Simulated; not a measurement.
# Cu6Se5, r2SCAN: a self-consistent calculation at fixed positions

Program: an electronic-structure code (development build), plane waves with its own PAW datasets. The cell is a crystal's, with a point defect. It was generated, and needn't be a real material.

## Input

Lengths are in Å, energies in eV and positions fractional. Keys for the starting density, mixing and convergence are left out.

```yaml
crystal:
  lattice:
    - [1.860054, 3.280646, -0.009067]
    - [-1.917748, 3.313956, -0.012392]
    - [0.010807, -0.040269, 12.384498]
  atoms:
    - { symbol: Cu, position: [0.350482, 0.360861, 0.745219] }
    - { symbol: Cu, position: [0.683275, 0.684164, 0.238977] }
    - { symbol: Se, position: [0.993227, 0.012435, 0.118262] }
    - { symbol: Se, position: [0.981291, 0.050475, 0.594625] }
    - { symbol: Se, position: [0.992526, 0.995628, 0.384154] }
    - { symbol: Se, position: [0.331001, 0.343008, 0.245441] }
    - { symbol: Se, position: [0.686204, 0.695151, 0.751659] }
    - { symbol: Cu, position: [0.35707, 0.291439, 0.034398] }
    - { symbol: Cu, position: [0.664748, 0.660308, 0.525552] }
    - { symbol: Cu, position: [0.341816, 0.353802, 0.482511] }
    - { symbol: Cu, position: [0.647705, 0.673954, 0.957884] }
kpoints:
  mp_grid: { grid: [6, 5, 2], shift: [0.0, 0.5, 0.5] }
magnetization:
  spin_polarized: false
scf:
  occupations: { method: fermi_dirac, width: 0.026 }
  lower_state_search: "off"
hamiltonian:
  pseudopotentials: { kind: paw }
  xc: r2scan
basis:
  ecutwfc: 500
```

## Result

- Free energy: -67169.7866 eV per cell, -6106.3442 eV per atom (its zero depends on the PAW datasets)
- Energy extrapolated to zero smearing: -67169.7840 eV per cell
- Valence electrons: 194
- k-points at the start of the run: 30
- Spin: not polarised

Electrons near each atom are the smooth valence density's integral over a sphere (radii in Å: Cu 1.40, Se 1.40). The spheres may overlap, only waves up to 11 Å⁻¹ are summed, and the values aren't ionic charges.

| Atom | Electrons |
|---|---|
| Cu 1 | 19.18 |
| Cu 2 | 19.47 |
| Se 3 | 15.39 |
| Se 4 | 15.49 |
| Se 5 | 15.25 |
| Se 6 | 15.79 |
| Se 7 | 15.57 |
| Cu 8 | 18.98 |
| Cu 9 | 19.38 |
| Cu 10 | 19.27 |
| Cu 11 | 18.46 |

Long-wave Fourier components of the smooth valence density, as its integral over the cell times exp(-iG·r), in electrons:

| h k l | d, Å | Re | Im |
|---|---|---|---|
| 0 0 1 | 12.384 | -12.4 | -10.3 |
| 0 0 2 | 6.192 | 9.64 | -17.6 |
| 0 0 3 | 4.128 | -6.62 | -4.41 |
| 0 1 0 | 3.303 | -20.4 | -1.06 |
| 1 1 0 | 3.297 | -21.0 | 3.37 |
| 1 0 0 | 3.253 | -25.3 | 5.15 |
| 0 1 -1 | 3.195 | 0.48 | 12.7 |
| 1 1 -1 | 3.191 | -16.8 | 3.74 |
| 0 1 1 | 3.188 | -5.99 | -10.3 |
| 1 1 1 | 3.181 | -9.91 | -8.06 |
| 1 0 -1 | 3.148 | -8.13 | 11.0 |
| 1 0 1 | 3.145 | -15.4 | -11.2 |
| 0 0 4 | 3.096 | 63.4 | -1.37 |
| 0 1 -2 | 2.920 | 15.2 | 3.34 |

This state isn't known to be the ground state.
